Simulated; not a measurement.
# Cr2S2, r2SCAN: a self-consistent calculation at fixed positions

Program: an electronic-structure code (development build), plane waves with its own PAW datasets. The cell matches entry 9008888 of the Crystallography Open Database, at 0.993 times its volume per atom.

## Input

Lengths are in Å, energies in eV and positions fractional. Keys for the starting density, mixing and convergence are left out.

```yaml
crystal:
  lattice:
    - [3.43950028, 0.0, 0.0]
    - [-1.71975014, 2.97869902, 0.0]
    - [0.0, 0.0, 5.73981573]
  atoms:
    - { symbol: Cr, position: [0.0, 0.0, 0.0] }
    - { symbol: Cr, position: [0.0, 0.0, 0.5] }
    - { symbol: S, position: [0.33333, 0.66667, 0.25] }
    - { symbol: S, position: [0.66666, 0.33333, 0.75] }
kpoints:
  mp_grid: { grid: [6, 6, 3], shift: [0.0, 0.0, 0.5] }
magnetization:
  spin_polarized: true
scf:
  occupations: { method: fermi_dirac }
hamiltonian:
  pseudopotentials: { kind: paw }
  xc: r2scan
basis:
  ecutwfc: 500
```

## Result

- Free energy: -8580.2645 eV per cell, -2145.0661 eV per atom (its zero depends on the PAW datasets)
- Energy extrapolated to zero smearing: -8580.2061 eV per cell
- Valence electrons: 40
- k-points at the start of the run: 56 (the crystal's symmetry wasn't imposed)
- Spin: collinear
- Total spin moment of the cell: about 0.0 μB

Electrons near each atom are the smooth valence density's integral over a sphere (radii in Å: Cr 1.40, S 1.32). The spheres may overlap, only waves up to 11 Å⁻¹ are summed, and the values aren't ionic charges. The spin moments are the program's own, from other spheres that don't overlap.

| Atom | Electrons | Spin moment, μB |
|---|---|---|
| Cr 1 | 13.41 | -2.97 |
| Cr 2 | 13.41 | 2.97 |
| S 3 | 5.64 | 0.00 |
| S 4 | 5.64 | 0.00 |

Long-wave Fourier components of the smooth valence density, as its integral over the cell times exp(-iG·r), in electrons:

| h k l | d, Å | Re | Im |
|---|---|---|---|
| 0 1 0 | 2.979 | 16.1 | 0.00 |
| 1 0 0 | 2.979 | 16.1 | 0.00 |
| 1 -1 0 | 2.979 | 16.1 | 0.00 |
| 0 0 2 | 2.870 | 13.3 | 0.00 |
| 0 1 1 | 2.644 | 3.56 | 0.00 |
| 0 1 -1 | 2.644 | -3.56 | 0.00 |
| 1 0 1 | 2.644 | -3.56 | 0.00 |
| 1 0 -1 | 2.644 | 3.56 | 0.00 |
| 1 -1 1 | 2.644 | 3.56 | 0.00 |
| 1 -1 -1 | 2.644 | -3.56 | 0.00 |
| 0 1 2 | 2.067 | 14.8 | 0.00 |
| 0 1 -2 | 2.067 | 14.8 | 0.00 |
| 1 0 2 | 2.067 | 14.8 | 0.00 |
| 1 0 -2 | 2.067 | 14.8 | 0.00 |

This state isn't known to be the ground state.
